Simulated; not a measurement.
# Ti6Zr2, a composed functional: a self-consistent calculation at fixed positions

Program: an electronic-structure code (development build), plane waves with its own PAW datasets. The cell is a known structure type with other elements put in, then strained and with its atoms displaced. It was generated, and needn't be a real material.

## Input

Lengths are in Å, energies in eV and positions fractional. Keys for the starting density, mixing and convergence are left out.

```yaml
crystal:
  lattice:
    - [2.892216, 5.013367, 3.6e-05]
    - [-2.891573, 5.012996, 0.001215]
    - [-0.000954, 0.000584, 4.684416]
  atoms:
    - { symbol: Ti, position: [0.832442, 0.335922, 0.256309] }
    - { symbol: Ti, position: [0.668881, 0.160775, 0.756055] }
    - { symbol: Ti, position: [0.834759, 0.833675, 0.257941] }
    - { symbol: Ti, position: [0.168015, 0.674063, 0.741043] }
    - { symbol: Ti, position: [0.32326, 0.829006, 0.255668] }
    - { symbol: Ti, position: [0.162157, 0.168981, 0.746003] }
    - { symbol: Zr, position: [0.330323, 0.342924, 0.257977] }
    - { symbol: Zr, position: [0.671645, 0.671529, 0.754912] }
kpoints:
  mp_grid: { grid: [4, 4, 4], shift: [0.0, 0.0, 0.5] }
magnetization:
  spin_polarized: false
scf:
  occupations: { method: fermi_dirac, width: 0.0294 }
  lower_state_search: "off"
hamiltonian:
  pseudopotentials: { kind: paw }
  xc:
    exchange: { pbe: { weight: 1.0, kappa: 0.549, mu: 0.199 } }
    correlation: pbe
basis:
  ecutwfc: 420
```

## Result

- Free energy: -23274.2574 eV per cell, -2909.2822 eV per atom (its zero depends on the PAW datasets)
- Energy extrapolated to zero smearing: -23274.2418 eV per cell
- Valence electrons: 96
- k-points at the start of the run: 32
- Spin: not polarised

Electrons near each atom are the smooth valence density's integral over a sphere (radii in Å: Ti 1.40, Zr 1.40). The spheres may overlap, only waves up to 11 Å⁻¹ are summed, and the values aren't ionic charges.

| Atom | Electrons |
|---|---|
| Ti 1 | 11.09 |
| Ti 2 | 11.09 |
| Ti 3 | 11.11 |
| Ti 4 | 11.13 |
| Ti 5 | 11.10 |
| Ti 6 | 11.08 |
| Zr 7 | 10.39 |
| Zr 8 | 10.39 |

Long-wave Fourier components of the smooth valence density, as its integral over the cell times exp(-iG·r), in electrons:

| h k l | d, Å | Re | Im |
|---|---|---|---|
| 1 1 0 | 5.013 | 1.72 | 0.73 |
| 1 0 0 | 5.010 | 2.00 | -0.09 |
| 0 1 0 | 5.010 | 0.74 | 0.98 |
| 0 0 1 | 4.684 | -1.80 | 0.01 |
| 1 1 1 | 3.423 | -1.62 | -1.19 |
| 0 1 1 | 3.422 | 2.24 | 0.98 |
| 1 1 -1 | 3.422 | 1.45 | 0.68 |
| 1 0 -1 | 3.422 | -2.13 | 1.14 |
| 1 0 1 | 3.421 | 0.83 | 0.81 |
| 0 1 -1 | 3.421 | -1.87 | -1.67 |
| 2 1 0 | 2.894 | -2.72 | -2.45 |
| 1 2 0 | 2.894 | -2.87 | 1.17 |
| 1 -1 0 | 2.892 | -2.80 | 0.38 |
| 2 2 0 | 2.507 | -22.2 | 0.20 |

This state isn't known to be the ground state.
